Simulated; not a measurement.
# Bi2O9PbNb2, PBEsol: a self-consistent calculation at fixed positions

Program: an electronic-structure code (development build), plane waves with its own PAW datasets. The cell is strained, with displaced atoms. It was generated, and needn't be a real material.

## Input

Lengths are in Å, energies in eV and positions fractional. Keys for the starting density, mixing and convergence are left out.

```yaml
crystal:
  lattice:
    - [-2.739047, 2.803497, 0.016205]
    - [2.822113, 0.158081, 12.756465]
    - [2.692351, 2.756895, 0.061989]
  atoms:
    - { symbol: Bi, position: [0.202525, 0.407093, 0.792362] }
    - { symbol: Bi, position: [0.79592, 0.598224, 0.223301] }
    - { symbol: O, position: [0.254239, 0.499161, 0.256] }
    - { symbol: O, position: [0.516646, 0.992867, 0.497928] }
    - { symbol: Pb, position: [0.002984, 0.005454, 0.006689] }
    - { symbol: O, position: [0.08639, 0.178494, 0.41717] }
    - { symbol: O, position: [0.421918, 0.827671, 0.065084] }
    - { symbol: Nb, position: [0.398389, 0.825339, 0.585917] }
    - { symbol: Nb, position: [0.578778, 0.172792, 0.400481] }
    - { symbol: O, position: [0.340063, 0.652432, 0.672676] }
    - { symbol: O, position: [0.663299, 0.344094, 0.307876] }
    - { symbol: O, position: [0.925323, 0.837086, 0.566613] }
    - { symbol: O, position: [0.586821, 0.178785, 0.900041] }
    - { symbol: O, position: [0.743324, 0.501862, 0.718638] }
kpoints:
  mp_grid: { grid: [5, 2, 5], shift: [0.5, 0.0, 0.5] }
magnetization:
  spin_polarized: false
scf:
  occupations: { method: fermi_dirac }
  lower_state_search: "off"
hamiltonian:
  pseudopotentials: { kind: paw }
  xc: pbesol
basis:
  ecutwfc: 420
```

## Result

- Free energy: -50279.8124 eV per cell, -3591.4152 eV per atom (its zero depends on the PAW datasets)
- Energy extrapolated to zero smearing: -50279.8080 eV per cell
- Valence electrons: 124
- k-points at the start of the run: 26
- Spin: not polarised

Electrons near each atom are the smooth valence density's integral over a sphere (radii in Å: Bi 1.40, O 0.95, Pb 1.40, Nb 1.40). The spheres may overlap, only waves up to 11 Å⁻¹ are summed, and the values aren't ionic charges.

| Atom | Electrons |
|---|---|
| Bi 1 | 12.65 |
| Bi 2 | 12.68 |
| O 3 | 5.66 |
| O 4 | 5.60 |
| Pb 5 | 11.76 |
| O 6 | 5.73 |
| O 7 | 5.78 |
| Nb 8 | 12.04 |
| Nb 9 | 11.94 |
| O 10 | 5.49 |
| O 11 | 5.48 |
| O 12 | 5.75 |
| O 13 | 5.77 |
| O 14 | 5.68 |

Long-wave Fourier components of the smooth valence density, as its integral over the cell times exp(-iG·r), in electrons:

| h k l | d, Å | Re | Im |
|---|---|---|---|
| 0 1 0 | 12.728 | -0.59 | -0.15 |
| 0 2 0 | 6.364 | 8.33 | -0.01 |
| 0 3 0 | 4.243 | -18.6 | 1.76 |
| 1 0 0 | 3.877 | -9.87 | -0.68 |
| 1 -1 0 | 3.868 | -7.85 | 0.32 |
| 0 1 1 | 3.826 | -7.23 | -1.69 |
| 0 0 1 | 3.790 | -11.1 | -1.06 |
| 1 1 0 | 3.568 | 1.31 | 0.09 |
| 0 2 1 | 3.550 | -2.36 | 0.43 |
| 1 -2 0 | 3.547 | -0.27 | 0.52 |
| 0 1 -1 | 3.465 | 2.10 | -1.05 |
| 0 4 0 | 3.182 | -8.87 | 1.01 |
| 0 3 1 | 3.120 | 26.7 | -4.34 |
| 1 2 0 | 3.117 | 26.6 | 0.46 |

This state isn't known to be the ground state.
